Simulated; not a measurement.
# YSe, HSE06 with spin-orbit coupling: a self-consistent calculation at fixed positions

Program: an electronic-structure code (development build), plane waves with its own PAW datasets. The cell is a known structure type with other elements put in, at an estimated volume. It was generated, and needn't be a real material.

## Input

Lengths are in Å, energies in eV and positions fractional. Keys for the starting density, mixing and convergence are left out.

```yaml
crystal:
  lattice:
    - [0.0, 2.844809, 2.844809]
    - [2.844809, 0.0, 2.844809]
    - [2.844809, 2.844809, 0.0]
  atoms:
    - { symbol: "Y", position: [0.5, 0.5, 0.5] }
    - { symbol: Se, position: [0.0, 0.0, 0.0] }
kpoints:
  mp_grid: { grid: [3, 3, 3], shift: [0, 0, 0] }
magnetization:
  noncollinear: true
  spin_orbit: true
scf:
  occupations: { method: fermi_dirac, width: 0.0995 }
hamiltonian:
  pseudopotentials: { kind: paw_fr }
  xc: hse06
basis:
  ecutwfc: 420
```

## Result

The hybrid ran on the mesh above. Its free energy and density were then corrected to a 6×6×6 mesh, by adding the change that a PBE run showed between the two meshes.

- Free energy: -9323.7817 eV per cell, -4661.8908 eV per atom (its zero depends on the PAW datasets)
- Valence electrons: 27
- k-points at the start of the run: 4
- Spin: spinor wavefunctions, with every site's spin moment under 0.01 μB

Electrons near each atom are the smooth valence density's integral over a sphere (radii in Å: Y 1.40, Se 1.40). The spheres may overlap, only waves up to 11 Å⁻¹ are summed, and the values aren't ionic charges.

| Atom | Electrons |
|---|---|
| Y 1 | 8.84 |
| Se 2 | 15.29 |

Long-wave Fourier components of the smooth valence density, as its integral over the cell times exp(-iG·r), in electrons:

| h k l | d, Å | Re | Im |
|---|---|---|---|
| 0 1 0 | 3.285 | 5.79 | 0.00 |
| 1 0 0 | 3.285 | 5.79 | 0.00 |
| 0 0 1 | 3.285 | 5.79 | 0.00 |
| 1 1 1 | 3.285 | 5.79 | 0.00 |
| 0 1 1 | 2.845 | 15.4 | 0.00 |
| 1 0 1 | 2.845 | 15.4 | 0.00 |
| 1 1 0 | 2.845 | 15.4 | 0.00 |
| 1 -1 0 | 2.012 | 10.7 | 0.00 |
| 0 1 -1 | 2.012 | 10.7 | 0.00 |
| 1 0 -1 | 2.012 | 10.7 | 0.00 |
| 1 2 1 | 2.012 | 10.7 | 0.00 |
| 2 1 1 | 2.012 | 10.7 | 0.00 |
| 1 1 2 | 2.012 | 10.7 | 0.00 |
| 0 2 1 | 1.716 | 4.57 | 0.00 |

This state isn't known to be the ground state.
